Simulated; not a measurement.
# In2Ce2Br4, PBE: a self-consistent calculation at fixed positions

Program: an electronic-structure code (development build), plane waves with its own PAW datasets. The cell is a known structure type with other elements put in, then strained and with its atoms displaced. It was generated, and needn't be a real material.

## Input

Lengths are in Å, energies in eV and positions fractional. Keys for the starting density, mixing and convergence are left out.

```yaml
crystal:
  lattice:
    - [0.01193, 5.744033, -0.028462]
    - [5.692293, 0.01193, 0.047046]
    - [2.801885, 2.908368, -6.160635]
  atoms:
    - { symbol: In, position: [0.98529, 0.987192, 0.014761] }
    - { symbol: In, position: [0.734431, 0.259792, 0.51069] }
    - { symbol: Ce, position: [0.470898, 0.503106, 0.025635] }
    - { symbol: Ce, position: [0.253501, 0.735901, 0.505771] }
    - { symbol: Br, position: [0.245525, 0.229743, 0.509639] }
    - { symbol: Br, position: [0.99665, 0.507977, 0.007784] }
    - { symbol: Br, position: [0.472032, 0.976219, 0.999804] }
    - { symbol: Br, position: [0.758498, 0.783624, 0.481584] }
kpoints:
  mp_grid: { grid: [4, 4, 3], shift: [0.5, 0.5, 0.0] }
magnetization:
  spin_polarized: false
scf:
  occupations: { method: fermi_dirac }
  lower_state_search: "off"
hamiltonian:
  pseudopotentials: { kind: paw }
  xc: pbe
basis:
  ecutwfc: 420
```

## Result

- Free energy: -35482.9064 eV per cell, -4435.3633 eV per atom (its zero depends on the PAW datasets)
- Energy extrapolated to zero smearing: -35482.6181 eV per cell
- Valence electrons: 78
- k-points at the start of the run: 24
- Spin: not polarised

Electrons near each atom are the smooth valence density's integral over a sphere (radii in Å: In 1.40, Ce 1.40, Br 1.40). The spheres may overlap, only waves up to 11 Å⁻¹ are summed, and the values aren't ionic charges.

| Atom | Electrons |
|---|---|
| In 1 | 11.49 |
| In 2 | 11.47 |
| Ce 3 | 9.50 |
| Ce 4 | 9.47 |
| Br 5 | 6.25 |
| Br 6 | 6.24 |
| Br 7 | 6.27 |
| Br 8 | 6.23 |

Long-wave Fourier components of the smooth valence density, as its integral over the cell times exp(-iG·r), in electrons:

| h k l | d, Å | Re | Im |
|---|---|---|---|
| 0 0 1 | 6.169 | -0.11 | -2.04 |
| 1 0 1 | 5.227 | 3.47 | -3.31 |
| 0 1 0 | 5.201 | 2.32 | -0.15 |
| 1 0 0 | 5.188 | 1.47 | 0.68 |
| 0 1 1 | 5.136 | 3.21 | 4.75 |
| 1 1 1 | 4.052 | 0.15 | -0.40 |
| 1 -1 0 | 4.034 | -0.05 | 0.68 |
| 1 -1 1 | 3.406 | 14.1 | -0.97 |
| 1 1 0 | 3.394 | 14.2 | 2.34 |
| 1 1 2 | 3.379 | 14.1 | -2.56 |
| 0 1 -1 | 3.360 | 1.57 | 4.13 |
| 1 0 2 | 3.360 | 1.77 | 1.97 |
| 1 -1 -1 | 3.348 | 13.3 | 3.85 |
| 1 0 -1 | 3.328 | 3.48 | -3.40 |

This state isn't known to be the ground state.
